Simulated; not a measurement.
# Ru2Ge2Gd2, r2SCAN +U: a self-consistent calculation at fixed positions

Program: an electronic-structure code (development build), plane waves with its own PAW datasets. The cell is a known structure type with other elements put in, at an estimated volume. It was generated, and needn't be a real material.

## Input

Lengths are in Å, energies in eV and positions fractional. Keys for the starting density, mixing and convergence are left out.

```yaml
crystal:
  lattice:
    - [4.20141232, 0.0, 0.0]
    - [0.0, 4.20141232, 0.0]
    - [0.0, 0.0, 6.63084156]
  atoms:
    - { symbol: Ru, position: [0.75, 0.25, 0.0] }
    - { symbol: Ru, position: [0.25, 0.75, 0.0] }
    - { symbol: Ge, position: [0.25, 0.25, 0.175] }
    - { symbol: Ge, position: [0.75, 0.75, 0.825] }
    - { symbol: Gd, position: [0.25, 0.25, 0.679] }
    - { symbol: Gd, position: [0.75, 0.75, 0.321] }
kpoints:
  mp_grid: { grid: [4, 4, 3], shift: [0.5, 0.5, 0.5] }
magnetization:
  spin_polarized: true
scf:
  occupations: { method: fermi_dirac, width: 0.0596 }
hamiltonian:
  pseudopotentials: { kind: paw }
  xc: r2scan
  hubbard:
    projectors: all-electron-ortho-atomic
    sites: [{ species: Gd, l: f, u_eff: 5.85 }]
basis:
  ecutwfc: 500
```

## Result

- Free energy: -39083.4174 eV per cell, -6513.9029 eV per atom (its zero depends on the PAW datasets)
- Energy extrapolated to zero smearing: -39083.4023 eV per cell
- Valence electrons: 96
- k-points at the start of the run: 6
- Spin: collinear
- Total spin moment of the cell: about 15.7 μB

Electrons near each atom are the smooth valence density's integral over a sphere (radii in Å: Ru 1.40, Ge 1.40, Gd 1.40). The spheres may overlap, only waves up to 11 Å⁻¹ are summed, and the values aren't ionic charges. The spin moments are the program's own, from other spheres that don't overlap.

| Atom | Electrons | Spin moment, μB |
|---|---|---|
| Ru 1 | 15.61 | -0.01 |
| Ru 2 | 15.61 | -0.01 |
| Ge 3 | 13.64 | -0.03 |
| Ge 4 | 13.64 | -0.03 |
| Gd 5 | 15.74 | 7.30 |
| Gd 6 | 15.74 | 7.30 |

Long-wave Fourier components of the smooth valence density, as the integral over the cell of the density times exp(-iG·r), in electrons:

| h k l | d, Å | Re | Im |
|---|---|---|---|
| 0 0 1 | 6.631 | 26.9 | 0.00 |
| 0 1 1 | 3.549 | 2.43 | 0.00 |
| 0 1 -1 | 3.549 | -2.43 | 0.00 |
| 1 0 1 | 3.549 | 2.43 | 0.00 |
| 1 0 -1 | 3.549 | -2.43 | 0.00 |
| 0 0 2 | 3.315 | -5.26 | 0.00 |
| 1 1 0 | 2.971 | -20.6 | 0.00 |
| 1 -1 0 | 2.971 | 20.6 | 0.00 |
| 1 1 1 | 2.711 | 17.4 | 0.00 |
| 1 1 -1 | 2.711 | 17.4 | 0.00 |
| 1 -1 1 | 2.711 | -17.4 | 0.00 |
| 1 -1 -1 | 2.711 | -17.4 | 0.00 |
| 0 1 2 | 2.603 | -28.3 | 0.00 |
| 0 1 -2 | 2.603 | 28.3 | 0.00 |

This state isn't known to be the ground state.
